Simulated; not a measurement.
# H2Pb2Sr, a composed functional: a self-consistent calculation at fixed positions

Program: an electronic-structure code (development build), plane waves with its own PAW datasets. The cell is a known structure type with other elements put in, at an estimated volume. It was generated, and needn't be a real material.

## Input

Lengths are in Å, energies in eV and positions fractional. Keys for the starting density, mixing and convergence are left out.

```yaml
crystal:
  lattice:
    - [2.554782, 4.425007, 0.0]
    - [-2.554782, 4.425007, 0.0]
    - [0.0, 0.0, 5.330983]
  atoms:
    - { symbol: H, position: [0.3333, 0.3334, 0.0976] }
    - { symbol: H, position: [0.6667, 0.6666, 0.9024] }
    - { symbol: Pb, position: [0.3333, 0.3334, 0.4589] }
    - { symbol: Pb, position: [0.6667, 0.6666, 0.5411] }
    - { symbol: Sr, position: [0.0, 0.0, 0.0] }
kpoints:
  mp_grid: { grid: [4, 4, 4], shift: [0.0, 0.0, 0.0] }
magnetization:
  spin_polarized: false
scf:
  occupations: { method: fermi_dirac }
  lower_state_search: "off"
hamiltonian:
  pseudopotentials: { kind: paw }
  xc: { exchange: { rpbe: 0.39, b88: 0.61 }, correlation: pbe }
basis:
  ecutwfc: 420
```

## Result

- Free energy: -27464.6031 eV per cell, -5492.9206 eV per atom (its zero depends on the PAW datasets)
- Energy extrapolated to zero smearing: -27464.5712 eV per cell
- Valence electrons: 40
- k-points at the start of the run: 24
- Spin: not polarised

Electrons near each atom are the smooth valence density's integral over a sphere (radii in Å: H 0.66, Pb 1.40, Sr 1.40). The spheres may overlap, only waves up to 11 Å⁻¹ are summed, and the values aren't ionic charges.

| Atom | Electrons |
|---|---|
| H 1 | 0.62 |
| H 2 | 0.62 |
| Pb 3 | 12.16 |
| Pb 4 | 12.16 |
| Sr 5 | 7.93 |

Long-wave Fourier components of the smooth valence density, as its integral over the cell times exp(-iG·r), in electrons:

| h k l | d, Å | Re | Im |
|---|---|---|---|
| 0 0 1 | 5.331 | -12.9 | 0.00 |
| 0 1 0 | 4.425 | -4.61 | 0.00 |
| 1 0 0 | 4.425 | -4.60 | 0.00 |
| 1 1 0 | 4.425 | -4.60 | 0.00 |
| 0 1 1 | 3.405 | 8.29 | 0.00 |
| 0 1 -1 | 3.405 | 17.2 | 0.00 |
| 1 0 1 | 3.405 | 8.28 | 0.00 |
| 1 0 -1 | 3.405 | 17.2 | 0.00 |
| 1 1 1 | 3.405 | 17.2 | 0.00 |
| 1 1 -1 | 3.405 | 8.28 | 0.00 |
| 0 0 2 | 2.666 | 16.0 | 0.00 |
| 1 2 0 | 2.555 | 17.3 | 0.00 |
| 1 -1 0 | 2.555 | 17.3 | 0.00 |
| 2 1 0 | 2.555 | 17.3 | 0.00 |

This state isn't known to be the ground state.
